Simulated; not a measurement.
# TmI, PBE: a self-consistent calculation at fixed positions

Program: an electronic-structure code (development build), plane waves with its own PAW datasets. The cell is a known structure type with other elements put in, then strained and with its atoms displaced. It was generated, and needn't be a real material.

## Input

Lengths are in Å, energies in eV and positions fractional. Keys for the starting density, mixing and convergence are left out.

```yaml
crystal:
  lattice:
    - [4.069816, 0.001084, 0.003177]
    - [0.001084, 4.078833, -0.006333]
    - [0.003177, -0.006333, 4.094864]
  atoms:
    - { symbol: Tm, position: [0.49179, 0.569392, 0.523578] }
    - { symbol: I, position: [0.088939, 0.913276, 0.978707] }
kpoints:
  mp_grid: { grid: [5, 5, 5], shift: [0.0, 0.5, 0.0] }
magnetization:
  spin_polarized: false
scf:
  occupations: { method: gaussian, width: 0.1618 }
  lower_state_search: "off"
hamiltonian:
  pseudopotentials: { kind: paw }
  xc: pbe
basis:
  ecutwfc: 420
```

## Result

- Free energy: -20425.5121 eV per cell, -10212.7561 eV per atom (its zero depends on the PAW datasets)
- Energy extrapolated to zero smearing: -20425.4303 eV per cell
- Valence electrons: 40
- k-points at the start of the run: 63
- Spin: not polarised

Electrons near each atom are the smooth valence density's integral over a sphere (radii in Å: Tm 1.40, I 1.40). The spheres may overlap, only waves up to 11 Å⁻¹ are summed, and the values aren't ionic charges.

| Atom | Electrons |
|---|---|
| Tm 1 | 20.92 |
| I 2 | 15.15 |

Long-wave Fourier components of the smooth valence density, as its integral over the cell times exp(-iG·r), in electrons:

| h k l | d, Å | Re | Im |
|---|---|---|---|
| 0 0 1 | 4.095 | -5.65 | 4.40 |
| 0 1 0 | 4.079 | -5.82 | 14.3 |
| 1 0 0 | 4.070 | -7.60 | -7.63 |
| 0 1 -1 | 2.894 | 23.9 | -0.51 |
| 1 0 1 | 2.889 | 24.4 | -5.52 |
| 0 1 1 | 2.885 | 20.5 | -2.45 |
| 1 0 -1 | 2.884 | 22.7 | -3.13 |
| 1 1 0 | 2.882 | 24.2 | -5.97 |
| 1 -1 0 | 2.880 | 18.0 | -1.40 |
| 1 -1 1 | 2.360 | -8.34 | -11.1 |
| 1 1 -1 | 2.358 | -5.37 | 2.01 |
| 1 1 1 | 2.356 | -3.84 | 7.84 |
| 1 -1 -1 | 2.352 | -8.34 | -15.5 |
| 0 0 2 | 2.047 | 17.9 | -1.76 |

This state isn't known to be the ground state.
